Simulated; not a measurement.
# Al2K2S4, r2SCAN: a self-consistent calculation at fixed positions

Program: an electronic-structure code (development build), plane waves with its own PAW datasets. The cell is a slab in vacuum. It was generated, and needn't be a real material.

## Input

Lengths are in Å, energies in eV and positions fractional. Keys for the starting density, mixing and convergence are left out.

```yaml
crystal:
  lattice:
    - [6.71527, 0.0, 0.0]
    - [1.439276, 5.336503, 0.0]
    - [0.0, 0.0, 18.45799972]
  atoms:
    - { symbol: Al, position: [0.265384, 0.950024, 0.49719138] }
    - { symbol: Al, position: [0.249072, 0.444637, 0.49996309] }
    - { symbol: K, position: [0.718189, 0.094638, 0.60871787] }
    - { symbol: K, position: [0.790585, 0.307679, 0.39128214] }
    - { symbol: S, position: [0.184116, 0.229385, 0.59167754] }
    - { symbol: S, position: [0.986165, 0.779332, 0.47115703] }
    - { symbol: S, position: [0.313684, 0.18445, 0.40784741] }
    - { symbol: S, position: [0.52321, 0.639029, 0.52445189] }
kpoints:
  mp_grid: { grid: [3, 4, 1], shift: [0.0, 0.5, 0.0] }
magnetization:
  spin_polarized: false
scf:
  occupations: { method: fermi_dirac }
hamiltonian:
  pseudopotentials: { kind: paw }
  xc: r2scan
basis:
  ecutwfc: 500
efield:
  axis: 3
  dipole_correction: true
```

## Result

- Free energy: -7799.8897 eV per cell, -974.9862 eV per atom (its zero depends on the PAW datasets)
- Energy extrapolated to zero smearing: -7799.8897 eV per cell
- Valence electrons: 48
- k-points at the start of the run: 6
- Spin: not polarised

Electrons near each atom are the smooth valence density's integral over a sphere (radii in Å: Al 1.40, K 1.40, S 1.32). The spheres may overlap, only waves up to 11 Å⁻¹ are summed, and the values aren't ionic charges.

| Atom | Electrons |
|---|---|
| Al 1 | 2.69 |
| Al 2 | 2.63 |
| K 3 | 7.79 |
| K 4 | 7.80 |
| S 5 | 5.47 |
| S 6 | 5.43 |
| S 7 | 5.52 |
| S 8 | 5.46 |

Long-wave Fourier components of the smooth valence density, as its integral over the cell times exp(-iG·r), in electrons:

| h k l | d, Å | Re | Im |
|---|---|---|---|
| 0 0 1 | 18.458 | -41.0 | -0.23 |
| 0 0 2 | 9.229 | 23.6 | 0.39 |
| 1 0 0 | 6.484 | 0.35 | 2.13 |
| 0 0 3 | 6.153 | -4.31 | -0.47 |
| 1 0 1 | 6.117 | -0.36 | -2.28 |
| 1 0 -1 | 6.117 | -0.09 | 0.92 |
| 0 1 0 | 5.337 | 3.70 | -11.3 |
| 1 0 2 | 5.305 | 0.15 | 0.03 |
| 1 0 -2 | 5.305 | -0.30 | -5.60 |
| 0 1 1 | 5.127 | -3.67 | 11.3 |
| 0 1 -1 | 5.127 | -1.38 | 3.73 |
| 1 1 0 | 4.775 | 2.29 | 0.52 |
| 1 1 1 | 4.623 | -5.52 | -1.54 |
| 1 1 -1 | 4.623 | 1.82 | 0.80 |

This state isn't known to be the ground state.
